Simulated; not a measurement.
# Bi8Se8Te4, a composed functional: a self-consistent calculation at fixed positions

Program: an electronic-structure code (development build), plane waves with its own PAW datasets. The cell is disordered. It was generated, and needn't be a real material.

## Input

Lengths are in Å, energies in eV and positions fractional. Keys for the starting density, mixing and convergence are left out.

```yaml
crystal:
  lattice:
    - [8.280312, -0.272827, -1.064746]
    - [-0.586464, 7.927652, 0.541194]
    - [0.67992, 0.351192, 9.505683]
  atoms:
    - { symbol: Bi, position: [0.049388, 0.77692, 0.85086] }
    - { symbol: Bi, position: [0.327692, 0.999954, 0.068885] }
    - { symbol: Bi, position: [0.491157, 0.394241, 0.250671] }
    - { symbol: Bi, position: [0.827329, 0.276961, 0.686576] }
    - { symbol: Bi, position: [0.449581, 0.10382, 0.52869] }
    - { symbol: Bi, position: [0.71685, 0.717333, 0.641224] }
    - { symbol: Bi, position: [0.115452, 0.63321, 0.187388] }
    - { symbol: Bi, position: [0.741093, 0.489882, 0.951212] }
    - { symbol: Se, position: [0.274603, 0.433788, 0.972189] }
    - { symbol: Se, position: [0.177982, 0.438176, 0.506245] }
    - { symbol: Se, position: [0.34852, 0.66026, 0.713882] }
    - { symbol: Se, position: [0.850772, 0.41563, 0.366271] }
    - { symbol: Se, position: [0.801677, 0.042911, 0.435825] }
    - { symbol: Se, position: [0.770042, 0.150765, 0.132525] }
    - { symbol: Se, position: [0.583566, 0.990057, 0.837478] }
    - { symbol: Se, position: [0.094421, 0.862584, 0.438309] }
    - { symbol: Te, position: [0.42464, 0.735056, 0.399567] }
    - { symbol: Te, position: [0.193256, 0.167935, 0.760205] }
    - { symbol: Te, position: [0.639378, 0.779488, 0.130848] }
    - { symbol: Te, position: [0.11763, 0.211579, 0.258645] }
kpoints:
  mp_grid: { grid: [2, 3, 2], shift: [0.5, 0.0, 0.0] }
magnetization:
  spin_polarized: false
scf:
  occupations: { method: cold, width: 0.1543 }
  lower_state_search: "off"
hamiltonian:
  pseudopotentials: { kind: paw }
  xc: { exchange: { rpbe: 0.87, b88: 0.13 }, correlation: pbe }
basis:
  ecutwfc: 420
```

## Result

- Free energy: -171089.9284 eV per cell, -8554.4964 eV per atom (its zero depends on the PAW datasets)
- Energy extrapolated to zero smearing: -171089.9322 eV per cell
- Valence electrons: 312
- k-points at the start of the run: 6
- Spin: not polarised

Electrons near each atom are the smooth valence density's integral over a sphere (radii in Å: Bi 1.40, Se 1.40, Te 1.40). The spheres may overlap, only waves up to 11 Å⁻¹ are summed, and the values aren't ionic charges.

| Atom | Electrons |
|---|---|
| Bi 1 | 12.66 |
| Bi 2 | 12.65 |
| Bi 3 | 12.66 |
| Bi 4 | 12.62 |
| Bi 5 | 12.63 |
| Bi 6 | 12.66 |
| Bi 7 | 12.65 |
| Bi 8 | 12.70 |
| Se 9 | 14.74 |
| Se 10 | 14.73 |
| Se 11 | 14.71 |
| Se 12 | 14.78 |
| Se 13 | 14.73 |
| Se 14 | 14.71 |
| Se 15 | 14.73 |
| Se 16 | 14.73 |
| Te 17 | 13.95 |
| Te 18 | 13.95 |
| Te 19 | 13.94 |
| Te 20 | 13.91 |

Long-wave Fourier components of the smooth valence density, as its integral over the cell times exp(-iG·r), in electrons:

| h k l | d, Å | Re | Im |
|---|---|---|---|
| 0 0 1 | 9.479 | -14.1 | -14.2 |
| 1 0 0 | 8.289 | -2.82 | -10.6 |
| 0 1 0 | 7.881 | -0.18 | -2.62 |
| 1 0 -1 | 6.390 | -18.3 | 9.94 |
| 0 1 1 | 6.359 | -16.7 | 7.25 |
| 1 0 1 | 6.100 | -8.64 | -5.37 |
| 1 -1 0 | 6.051 | -19.5 | 29.9 |
| 0 1 -1 | 5.800 | 7.08 | -5.94 |
| 1 1 0 | 5.424 | -2.20 | -3.06 |
| 1 -1 -1 | 5.364 | 1.25 | -15.5 |
| 1 -1 1 | 4.872 | 9.49 | -12.8 |
| 1 1 1 | 4.777 | -13.6 | -11.5 |
| 0 0 2 | 4.739 | -3.52 | 9.13 |
| 1 1 -1 | 4.641 | -12.2 | 18.5 |

This state isn't known to be the ground state.
